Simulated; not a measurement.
# Au9Cu3, a composed functional: a self-consistent calculation at fixed positions

Program: an electronic-structure code (development build), plane waves with its own PAW datasets. The cell is a slab in vacuum. It was generated, and needn't be a real material.

## Input

Lengths are in Å, energies in eV and positions fractional. Keys for the starting density, mixing and convergence are left out.

```yaml
crystal:
  lattice:
    - [5.691711, 0.0, 0.0]
    - [-0.075201, -3.880676, 0.0]
    - [0.0, 0.0, 24.30695537]
  atoms:
    - { symbol: Au, position: [0.371824, 0.527265, 0.34969415] }
    - { symbol: Au, position: [0.865234, 0.478444, 0.47485016] }
    - { symbol: Au, position: [0.36736, 0.501413, 0.59053332] }
    - { symbol: Au, position: [0.136182, 0.004039, 0.41045588] }
    - { symbol: Au, position: [0.617926, 0.968273, 0.53274413] }
    - { symbol: Au, position: [0.12107, 0.985826, 0.65030585] }
    - { symbol: Au, position: [0.87539, 0.520051, 0.35145308] }
    - { symbol: Au, position: [0.365094, 0.488427, 0.47435185] }
    - { symbol: Au, position: [0.867189, 0.505851, 0.59070905] }
    - { symbol: Cu, position: [0.62192, 0.015421, 0.41102101], spin: 1.0 }
    - { symbol: Cu, position: [0.118064, 0.005346, 0.52810753], spin: 1.0 }
    - { symbol: Cu, position: [0.629137, 0.010868, 0.64868882], spin: 1.0 }
kpoints:
  mp_grid: { grid: [3, 5, 1], shift: [0.5, 0.5, 0.0] }
magnetization:
  spin_polarized: true
scf:
  occupations: { method: fermi_dirac }
hamiltonian:
  pseudopotentials: { kind: paw }
  xc: { exchange: rpbe, correlation: lyp }
efield:
  axis: 3
  dipole_correction: true
basis:
  ecutwfc: 420
```

## Result

- Free energy: -138231.0330 eV per cell, -11519.2527 eV per atom (its zero depends on the PAW datasets)
- Energy extrapolated to zero smearing: -138230.9531 eV per cell
- Valence electrons: 228
- k-points at the start of the run: 8
- Spin: collinear, with every site's spin moment under 0.01 μB

Electrons near each atom are the smooth valence density's integral over a sphere (radii in Å: Au 1.40, Cu 1.40). The spheres may overlap, only waves up to 11 Å⁻¹ are summed, and the values aren't ionic charges.

| Atom | Electrons |
|---|---|
| Au 1 | 17.75 |
| Au 2 | 17.93 |
| Au 3 | 17.89 |
| Au 4 | 17.90 |
| Au 5 | 17.97 |
| Au 6 | 17.76 |
| Au 7 | 17.75 |
| Au 8 | 17.94 |
| Au 9 | 17.91 |
| Cu 10 | 18.32 |
| Cu 11 | 18.44 |
| Cu 12 | 18.20 |

Long-wave Fourier components of the smooth valence density, as its integral over the cell times exp(-iG·r), in electrons:

| h k l | d, Å | Re | Im |
|---|---|---|---|
| 0 0 1 | 24.307 | -183 | 1.47 |
| 0 0 2 | 12.153 | 78.4 | -2.54 |
| 0 0 3 | 8.102 | 14.9 | 2.66 |
| 0 0 4 | 6.077 | -46.9 | -1.77 |
| 1 0 0 | 5.691 | -0.88 | 0.04 |
| 1 0 1 | 5.541 | -1.03 | 0.77 |
| 1 0 -1 | 5.541 | 2.34 | -0.49 |
| 1 0 2 | 5.154 | 2.32 | -1.70 |
| 1 0 -2 | 5.154 | -1.95 | -0.08 |
| 0 0 5 | 4.861 | 21.2 | 1.01 |
| 1 0 3 | 4.657 | -2.65 | 3.21 |
| 1 0 -3 | 4.657 | -0.90 | 1.37 |
| 1 0 4 | 4.154 | 2.20 | -5.15 |
| 1 0 -4 | 4.154 | 4.92 | -2.00 |

This state isn't known to be the ground state.
